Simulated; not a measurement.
# Eu2Hg4, PBE: a self-consistent calculation at fixed positions

Program: an electronic-structure code (development build), plane waves with its own PAW datasets. The cell is strained, with displaced atoms. It was generated, and needn't be a real material.

## Input

Lengths are in Å, energies in eV and positions fractional. Keys for the starting density, mixing and convergence are left out.

```yaml
crystal:
  lattice:
    - [5.022727, 0.032517, -0.045299]
    - [-2.516972, 4.400708, 3.77976]
    - [2.449433, -4.392476, 3.724897]
  atoms:
    - { symbol: Eu, position: [0.925094, 0.953572, 0.092202], spin: 7.0 }
    - { symbol: Eu, position: [0.953763, 0.488898, 0.426022], spin: 7.0 }
    - { symbol: Hg, position: [0.359944, 0.110577, 0.395632], spin: 0.0 }
    - { symbol: Hg, position: [0.328853, 0.586753, 0.968307], spin: 0.0 }
    - { symbol: Hg, position: [0.641089, 0.445671, 0.08854], spin: 0.0 }
    - { symbol: Hg, position: [0.628537, 0.84947, 0.566005], spin: 0.0 }
kpoints:
  mp_grid: { grid: [4, 3, 3], shift: [0.5, 0.0, 0.0] }
magnetization:
  spin_polarized: true
scf:
  occupations: { method: fermi_dirac, width: 0.1254 }
  lower_state_search: "off"
hamiltonian:
  pseudopotentials: { kind: paw }
  xc: pbe
basis:
  ecutwfc: 420
```

## Result

- Free energy: -72787.8182 eV per cell, -12131.3030 eV per atom (its zero depends on the PAW datasets)
- Energy extrapolated to zero smearing: -72787.6537 eV per cell
- Valence electrons: 114
- k-points at the start of the run: 18
- Spin: collinear
- Total spin moment of the cell: about 14.2 μB

Electrons near each atom are the smooth valence density's integral over a sphere (radii in Å: Eu 1.40, Hg 1.40). The spheres may overlap, only waves up to 11 Å⁻¹ are summed, and the values aren't ionic charges. The spin moments are the program's own, from other spheres that don't overlap.

| Atom | Electrons | Spin moment, μB |
|---|---|---|
| Eu 1 | 14.85 | 6.72 |
| Eu 2 | 14.86 | 6.70 |
| Hg 3 | 18.65 | 0.01 |
| Hg 4 | 18.77 | 0.00 |
| Hg 5 | 18.80 | 0.00 |
| Hg 6 | 18.63 | 0.01 |

Long-wave Fourier components of the smooth valence density, as its integral over the cell times exp(-iG·r), in electrons:

| h k l | d, Å | Re | Im |
|---|---|---|---|
| 0 1 0 | 5.723 | -8.28 | 9.25 |
| 0 0 1 | 5.710 | 1.29 | -23.4 |
| 0 1 -1 | 4.413 | -8.73 | 3.10 |
| 1 0 0 | 4.389 | -15.4 | 6.94 |
| 1 -1 1 | 4.341 | -4.65 | 2.35 |
| 1 -1 0 | 4.209 | 7.42 | 0.14 |
| 1 0 1 | 4.139 | 2.63 | -8.25 |
| 0 1 1 | 3.752 | -34.4 | 3.86 |
| 1 0 -1 | 3.060 | -0.82 | 2.58 |
| 1 1 0 | 3.037 | -5.36 | -0.87 |
| 1 -2 1 | 3.031 | -9.75 | -7.70 |
| 1 -1 2 | 3.001 | 10.1 | -11.2 |
| 1 -1 -1 | 2.873 | 37.0 | 6.39 |
| 1 -2 0 | 2.862 | 43.6 | -1.68 |

This state isn't known to be the ground state.
